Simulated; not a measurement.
# Sc2Rb2Mn2, r2SCAN: a self-consistent calculation at fixed positions

Program: an electronic-structure code (development build), plane waves with its own PAW datasets. The cell is a known structure type with other elements put in, at an estimated volume. It was generated, and needn't be a real material.

## Input

Lengths are in Å, energies in eV and positions fractional. Keys for the starting density, mixing and convergence are left out.

```yaml
crystal:
  lattice:
    - [4.550435, 0.0, 0.0]
    - [0.0, 4.550435, 0.0]
    - [0.0, 0.0, 8.138076]
  atoms:
    - { symbol: Sc, position: [0.0, 0.5, 0.178] }
    - { symbol: Sc, position: [0.5, 0.0, 0.822] }
    - { symbol: Rb, position: [0.0, 0.5, 0.646] }
    - { symbol: Rb, position: [0.5, 0.0, 0.354] }
    - { symbol: Mn, position: [0.0, 0.0, 0.0] }
    - { symbol: Mn, position: [0.5, 0.5, 0.0] }
kpoints:
  mp_grid: { grid: [4, 4, 3], shift: [0.5, 0.5, 0.0] }
magnetization:
  spin_polarized: false
scf:
  occupations: { method: fermi_dirac }
  lower_state_search: "off"
hamiltonian:
  pseudopotentials: { kind: paw }
  xc: r2scan
basis:
  ecutwfc: 500
```

## Result

- Free energy: -18636.8626 eV per cell, -3106.1438 eV per atom (its zero depends on the PAW datasets)
- Energy extrapolated to zero smearing: -18636.6191 eV per cell
- Valence electrons: 70
- k-points at the start of the run: 6
- Spin: not polarised

Electrons near each atom are the smooth valence density's integral over a sphere (radii in Å: Sc 1.40, Rb 1.40, Mn 1.40). The spheres may overlap, only waves up to 11 Å⁻¹ are summed, and the values aren't ionic charges.

| Atom | Electrons |
|---|---|
| Sc 1 | 9.60 |
| Sc 2 | 9.60 |
| Rb 3 | 7.52 |
| Rb 4 | 7.52 |
| Mn 5 | 14.26 |
| Mn 6 | 14.26 |

Long-wave Fourier components of the smooth valence density, as its integral over the cell times exp(-iG·r), in electrons:

| h k l | d, Å | Re | Im |
|---|---|---|---|
| 0 0 1 | 8.138 | 27.9 | 0.00 |
| 0 0 2 | 4.069 | 11.8 | 0.00 |
| 0 1 1 | 3.972 | 0.00 | 4.95 |
| 0 1 -1 | 3.972 | 0.00 | -4.95 |
| 1 0 1 | 3.972 | 0.00 | -4.95 |
| 1 0 -1 | 3.972 | 0.00 | 4.95 |
| 1 1 0 | 3.218 | -0.63 | 0.00 |
| 1 -1 0 | 3.218 | -0.63 | 0.00 |
| 0 1 2 | 3.033 | 0.00 | 18.3 |
| 0 1 -2 | 3.033 | 0.00 | -18.3 |
| 1 0 2 | 3.033 | 0.00 | -18.3 |
| 1 0 -2 | 3.033 | 0.00 | 18.3 |
| 1 1 1 | 2.992 | 20.2 | 0.00 |
| 1 1 -1 | 2.992 | 20.2 | 0.00 |

This state isn't known to be the ground state.
